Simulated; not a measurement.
# Sr2InTaO6N, PBEsol: a self-consistent calculation at fixed positions

Program: an electronic-structure code (development build), plane waves with its own PAW datasets. The cell is a crystal's, with a point defect. It was generated, and needn't be a real material.

## Input

Lengths are in Å, energies in eV and positions fractional. Keys for the starting density, mixing and convergence are left out.

```yaml
crystal:
  lattice:
    - [-0.007838, 5.955438, -0.007194]
    - [5.989213, -0.007838, 0.004023]
    - [2.987835, 2.9789, -4.272677]
  atoms:
    - { symbol: Sr, position: [0.759594, 0.239954, 0.4964] }
    - { symbol: Sr, position: [0.234027, 0.751978, 0.498153] }
    - { symbol: In, position: [0.006092, 0.997626, 0.983759] }
    - { symbol: Ta, position: [0.493941, 0.485622, 0.993944] }
    - { symbol: O, position: [0.270077, 0.275863, 0.446452] }
    - { symbol: O, position: [0.731321, 0.725664, 0.542952] }
    - { symbol: O, position: [0.277687, 0.24243, 0.985556] }
    - { symbol: O, position: [0.22285, 0.723677, 0.995055] }
    - { symbol: O, position: [0.683116, 0.758549, 0.034004] }
    - { symbol: O, position: [0.767918, 0.275411, 0.994087] }
    - { symbol: "N", position: [0.903513, 0.658037, 0.977956] }
kpoints:
  mp_grid: { grid: [4, 4, 4], shift: [0.0, 0.5, 0.5] }
magnetization:
  spin_polarized: false
scf:
  occupations: { method: fermi_dirac, width: 0.0953 }
  lower_state_search: "off"
hamiltonian:
  pseudopotentials: { kind: paw }
  xc: pbesol
basis:
  ecutwfc: 420
```

## Result

- Free energy: -26064.8189 eV per cell, -2369.5290 eV per atom (its zero depends on the PAW datasets)
- Energy extrapolated to zero smearing: -26064.7660 eV per cell
- Valence electrons: 87
- k-points at the start of the run: 32
- Spin: not polarised

Electrons near each atom are the smooth valence density's integral over a sphere (radii in Å: Sr 1.40, In 1.40, Ta 1.40, O 0.95, N 1.02). The spheres may overlap, only waves up to 11 Å⁻¹ are summed, and the values aren't ionic charges.

| Atom | Electrons |
|---|---|
| Sr 1 | 8.00 |
| Sr 2 | 8.08 |
| In 3 | 11.65 |
| Ta 4 | 11.76 |
| O 5 | 5.68 |
| O 6 | 5.67 |
| O 7 | 5.67 |
| O 8 | 5.62 |
| O 9 | 5.86 |
| O 10 | 5.63 |
| N 11 | 5.14 |

Long-wave Fourier components of the smooth valence density, as its integral over the cell times exp(-iG·r), in electrons:

| h k l | d, Å | Re | Im |
|---|---|---|---|
| 0 1 0 | 4.907 | -4.19 | 2.84 |
| 0 1 1 | 4.901 | -4.05 | 2.80 |
| 1 0 1 | 4.891 | 0.72 | 2.69 |
| 1 0 0 | 4.880 | 2.40 | 1.26 |
| 0 0 1 | 4.271 | 20.2 | 1.06 |
| 1 -1 0 | 4.229 | 15.1 | -4.09 |
| 1 1 1 | 4.218 | 11.5 | 2.72 |
| 1 -1 1 | 3.009 | 14.9 | -3.14 |
| 1 1 2 | 3.002 | 10.7 | 4.14 |
| 1 -1 -1 | 3.001 | 12.4 | -3.48 |
| 1 1 0 | 3.000 | 11.3 | 1.66 |
| 0 2 1 | 2.995 | 13.9 | 0.21 |
| 2 0 1 | 2.978 | 16.3 | 2.75 |
| 0 1 -1 | 2.573 | 1.33 | 1.31 |

This state isn't known to be the ground state.
